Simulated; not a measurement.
# Ni2F4, PBE: a self-consistent calculation at fixed positions

Program: an electronic-structure code (development build), plane waves with its own PAW datasets. The cell is a known structure type with other elements put in, at an estimated volume. It was generated, and needn't be a real material.

## Input

Lengths are in Å, energies in eV and positions fractional. Keys for the starting density, mixing and convergence are left out.

```yaml
crystal:
  lattice:
    - [4.67081357, 0.0, 0.0]
    - [0.0, 4.67081357, 0.0]
    - [0.0, 0.0, 3.07036713]
  atoms:
    - { symbol: Ni, position: [0.0, 0.0, 0.0], spin: 2.0 }
    - { symbol: Ni, position: [0.5, 0.5, 0.5], spin: -2.0 }
    - { symbol: F, position: [0.304, 0.304, 0.0] }
    - { symbol: F, position: [0.696, 0.696, 0.0] }
    - { symbol: F, position: [0.804, 0.196, 0.5] }
    - { symbol: F, position: [0.196, 0.804, 0.5] }
kpoints:
  mp_grid: { grid: [4, 4, 6], shift: [0.0, 0.0, 0.0] }
magnetization:
  spin_polarized: true
scf:
  occupations: { method: gaussian, width: 0.0748 }
hamiltonian:
  pseudopotentials: { kind: paw }
  xc: pbe
basis:
  ecutwfc: 420
```

## Result

- Free energy: -14912.0440 eV per cell, -2485.3407 eV per atom (its zero depends on the PAW datasets)
- Energy extrapolated to zero smearing: -14912.0440 eV per cell
- Valence electrons: 64
- k-points at the start of the run: 28
- Spin: collinear
- Total spin moment of the cell: about 0.0 μB

Electrons near each atom are the smooth valence density's integral over a sphere (radii in Å: Ni 1.38, F 0.96). The spheres may overlap, only waves up to 11 Å⁻¹ are summed, and the values aren't ionic charges. The spin moments are the program's own, from other spheres that don't overlap.

| Atom | Electrons | Spin moment, μB |
|---|---|---|
| Ni 1 | 17.61 | 1.60 |
| Ni 2 | 17.61 | -1.60 |
| F 3 | 6.72 | -0.04 |
| F 4 | 6.72 | -0.04 |
| F 5 | 6.72 | 0.04 |
| F 6 | 6.72 | 0.04 |

Long-wave Fourier components of the smooth valence density, as its integral over the cell times exp(-iG·r), in electrons:

| h k l | d, Å | Re | Im |
|---|---|---|---|
| 1 1 0 | 3.303 | 30.4 | 0.00 |
| 1 -1 0 | 3.303 | 30.4 | 0.00 |
| 0 1 1 | 2.566 | 18.2 | 0.00 |
| 0 1 -1 | 2.566 | 18.2 | 0.00 |
| 1 0 1 | 2.566 | 18.2 | 0.00 |
| 1 0 -1 | 2.566 | 18.2 | 0.00 |
| 0 2 0 | 2.335 | 9.17 | 0.00 |
| 2 0 0 | 2.335 | 9.17 | 0.00 |
| 1 1 1 | 2.249 | -15.9 | 0.00 |
| 1 1 -1 | 2.249 | -15.9 | 0.00 |
| 1 -1 1 | 2.249 | 15.9 | 0.00 |
| 1 -1 -1 | 2.249 | 15.9 | 0.00 |
| 1 2 0 | 2.089 | 9.88 | 0.00 |
| 1 -2 0 | 2.089 | -9.88 | 0.00 |

This state isn't known to be the ground state.
